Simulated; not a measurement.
# Li2SbAu, r2SCAN: a self-consistent calculation at fixed positions

Program: an electronic-structure code (development build), plane waves with its own PAW datasets. The cell is a known structure type with other elements put in, then strained and with its atoms displaced. It was generated, and needn't be a real material.

## Input

Lengths are in Å, energies in eV and positions fractional. Keys for the starting density, mixing and convergence are left out.

```yaml
crystal:
  lattice:
    - [0.088511, 3.374114, 3.295197]
    - [3.305169, 0.132404, 3.251304]
    - [3.334567, 3.359619, 0.103006]
  atoms:
    - { symbol: Li, position: [0.247167, 0.244803, 0.279577] }
    - { symbol: Li, position: [0.500285, 0.524559, 0.504892] }
    - { symbol: Sb, position: [0.021185, 0.980847, 0.004479] }
    - { symbol: Au, position: [0.72146, 0.788853, 0.753864] }
kpoints:
  mp_grid: { grid: [5, 5, 5], shift: [0.5, 0.5, 0.5] }
magnetization:
  spin_polarized: false
scf:
  occupations: { method: cold, width: 0.1313 }
  lower_state_search: "off"
hamiltonian:
  pseudopotentials: { kind: paw }
  xc: r2scan
basis:
  ecutwfc: 500
```

## Result

- Free energy: -20075.0857 eV per cell, -5018.7714 eV per atom (its zero depends on the PAW datasets)
- Energy extrapolated to zero smearing: -20075.0857 eV per cell
- Valence electrons: 40
- k-points at the start of the run: 63
- Spin: not polarised

Electrons near each atom are the smooth valence density's integral over a sphere (radii in Å: Li 1.40, Sb 1.40, Au 1.40). The spheres may overlap, only waves up to 11 Å⁻¹ are summed, and the values aren't ionic charges.

| Atom | Electrons |
|---|---|
| Li 1 | 2.72 |
| Li 2 | 2.67 |
| Sb 3 | 13.24 |
| Au 4 | 17.94 |

Long-wave Fourier components of the smooth valence density, as the integral over the cell of the density times exp(-iG·r), in electrons:

| h k l | d, Å | Re | Im |
|---|---|---|---|
| 1 1 1 | 3.895 | 7.68 | -12.1 |
| 1 0 0 | 3.758 | 5.90 | 10.2 |
| 0 0 1 | 3.734 | 8.33 | 11.6 |
| 0 1 0 | 3.692 | 11.6 | 12.8 |
| 1 0 1 | 3.297 | -3.03 | -3.24 |
| 0 1 1 | 3.274 | -2.66 | 4.21 |
| 1 1 0 | 3.219 | -3.03 | 0.31 |
| 1 1 2 | 2.365 | 19.1 | -2.36 |
| 2 1 1 | 2.356 | 19.1 | -0.86 |
| 1 2 1 | 2.315 | 18.2 | -3.04 |
| 1 -1 0 | 2.283 | 17.5 | 2.11 |
| 1 0 -1 | 2.276 | 18.2 | 1.42 |
| 0 1 -1 | 2.253 | 17.9 | -0.73 |
| 2 1 2 | 2.031 | 3.43 | 4.88 |

This state isn't known to be the ground state.
